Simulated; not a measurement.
# SmI9Ce6, PBE: a self-consistent calculation at fixed positions

Program: an electronic-structure code (development build), plane waves with its own PAW datasets. The system is an isolated atom, molecule or cluster in a periodic box.

## Input

Lengths are in Å, energies in eV and positions fractional. Keys for the starting density, mixing and convergence are left out.

```yaml
crystal:
  lattice:
    - [16.522937, 0.0, 0.0]
    - [0.0, 15.182271, 0.0]
    - [0.0, 0.0, 17.240913]
  atoms:
    - { symbol: Sm, position: [0.551896146, 0.458244815, 0.431264189] }
    - { symbol: I, position: [0.509580741, 0.639044125, 0.326096356] }
    - { symbol: I, position: [0.540288555, 0.367888756, 0.611350033] }
    - { symbol: I, position: [0.391828465, 0.381483194, 0.323683263] }
    - { symbol: Ce, position: [0.692025784, 0.507407312, 0.675020919] }
    - { symbol: Ce, position: [0.782241763, 0.687341294, 0.556850363] }
    - { symbol: I, position: [0.715570144, 0.732802519, 0.37817937] }
    - { symbol: I, position: [0.578863913, 0.636876774, 0.561521998] }
    - { symbol: I, position: [0.75535186, 0.479512546, 0.493946647] }
    - { symbol: Ce, position: [0.599594017, 0.321516688, 0.791310036] }
    - { symbol: Ce, position: [0.306840456, 0.580225433, 0.324939094] }
    - { symbol: Ce, position: [0.217758237, 0.398279813, 0.444554666] }
    - { symbol: I, position: [0.366880958, 0.528759492, 0.504876091] }
    - { symbol: I, position: [0.330933774, 0.262777434, 0.557924097] }
    - { symbol: Ce, position: [0.397517814, 0.763012691, 0.208689964] }
    - { symbol: I, position: [0.63936852, 0.236987309, 0.427822377] }
kpoints:
  mp_grid: { grid: [1, 1, 1], shift: [0.0, 0.0, 0.0] }
magnetization:
  spin_polarized: false
scf:
  occupations: { method: fermi_dirac }
  lower_state_search: "off"
hamiltonian:
  pseudopotentials: { kind: paw }
  xc: pbe
basis:
  ecutwfc: 420
```

## Result

- Free energy: -115309.2279 eV per cell, -7206.8267 eV per atom (its zero depends on the PAW datasets)
- Energy extrapolated to zero smearing: -115307.2081 eV per cell
- Valence electrons: 241
- k-points at the start of the run: 1
- Spin: not polarised

Electrons near each atom are the smooth valence density's integral over a sphere (radii in Å: Sm 1.40, I 1.40, Ce 1.40). The spheres may overlap, only waves up to 11 Å⁻¹ are summed, and the values aren't ionic charges.

| Atom | Electrons |
|---|---|
| Sm 1 | 13.58 |
| I 2 | 15.09 |
| I 3 | 15.07 |
| I 4 | 15.09 |
| Ce 5 | 9.28 |
| Ce 6 | 9.27 |
| I 7 | 15.06 |
| I 8 | 15.08 |
| I 9 | 15.08 |
| Ce 10 | 9.25 |
| Ce 11 | 9.28 |
| Ce 12 | 9.26 |
| I 13 | 15.09 |
| I 14 | 15.06 |
| Ce 15 | 9.26 |
| I 16 | 15.05 |

Long-wave Fourier components of the smooth valence density, as its integral over the cell times exp(-iG·r), in electrons:

| h k l | d, Å | Re | Im |
|---|---|---|---|
| 0 0 1 | 17.241 | -160 | -32.5 |
| 1 0 0 | 16.523 | -131 | 26.4 |
| 0 1 0 | 15.182 | -133 | -7.40 |
| 1 0 1 | 11.929 | 49.8 | -4.49 |
| 1 0 -1 | 11.929 | 104 | -44.4 |
| 0 1 1 | 11.394 | 127 | 22.5 |
| 0 1 -1 | 11.394 | 64.5 | 2.32 |
| 1 1 0 | 11.180 | 49.7 | 2.09 |
| 1 -1 0 | 11.180 | 93.8 | -20.9 |
| 1 1 1 | 9.380 | -12.5 | -12.7 |
| 1 1 -1 | 9.380 | -22.8 | 1.84 |
| 1 -1 1 | 9.380 | -25.3 | 12.5 |
| 1 -1 -1 | 9.380 | -130 | 26.0 |
| 0 0 2 | 8.620 | 44.2 | 27.9 |

This state isn't known to be the ground state.
